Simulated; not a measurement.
# Ge2Eu, PBE: a self-consistent calculation at fixed positions

Program: an electronic-structure code (development build), plane waves with its own PAW datasets. The cell is a known structure type with other elements put in, then strained and with its atoms displaced. It was generated, and needn't be a real material.

## Input

Lengths are in Å, energies in eV and positions fractional. Keys for the starting density, mixing and convergence are left out.

```yaml
crystal:
  lattice:
    - [2.098721, 3.665947, 0.004876]
    - [-2.127089, 3.682326, -0.004323]
    - [0.010175, 0.000353, 4.644596]
  atoms:
    - { symbol: Ge, position: [0.339067, 0.390384, 0.525077] }
    - { symbol: Ge, position: [0.655683, 0.654631, 0.485899] }
    - { symbol: Eu, position: [0.022228, 0.972986, 0.036051], spin: -5.0 }
kpoints:
  mp_grid: { grid: [5, 5, 4], shift: [0.5, 0.5, 0.5] }
magnetization:
  spin_polarized: true
scf:
  occupations: { method: fermi_dirac }
  lower_state_search: "off"
hamiltonian:
  pseudopotentials: { kind: paw }
  xc: pbe
basis:
  ecutwfc: 420
```

## Result

- Free energy: -17357.1715 eV per cell, -5785.7238 eV per atom (its zero depends on the PAW datasets)
- Valence electrons: 45
- Spin: collinear
- Total spin moment of the cell: about -6.9 μB

Electrons near each atom are the smooth valence density's integral over a sphere (radii in Å: Ge 1.40, Eu 1.40). The spheres may overlap, only waves up to 11 Å⁻¹ are summed, and the values aren't ionic charges. The spin moments are the program's own, from other spheres that don't overlap.

| Atom | Electrons | Spin moment, μB |
|---|---|---|
| Ge 1 | 13.22 | 0.01 |
| Ge 2 | 13.21 | 0.01 |
| Eu 3 | 14.79 | -6.71 |

Long-wave Fourier components of the smooth valence density, as its integral over the cell times exp(-iG·r), in electrons:

| h k l | d, Å | Re | Im |
|---|---|---|---|
| 0 0 1 | 4.645 | -10.7 | -2.12 |
| 0 1 0 | 3.675 | -3.23 | 3.98 |
| 1 1 0 | 3.674 | 5.96 | 1.03 |
| 1 0 0 | 3.651 | -0.55 | -1.78 |
| 0 1 -1 | 2.887 | 19.5 | 2.44 |
| 1 1 1 | 2.882 | 11.6 | -2.21 |
| 1 1 -1 | 2.881 | 15.9 | 1.75 |
| 0 1 1 | 2.877 | 23.5 | -3.05 |
| 1 0 1 | 2.876 | 20.9 | -3.55 |
| 1 0 -1 | 2.865 | 17.5 | 1.23 |
| 0 0 2 | 2.322 | 22.3 | -4.31 |
| 1 2 0 | 2.126 | 19.5 | -2.24 |
| 1 -1 0 | 2.113 | 21.1 | 0.38 |
| 2 1 0 | 2.112 | 20.8 | -2.27 |

This state isn't known to be the ground state.
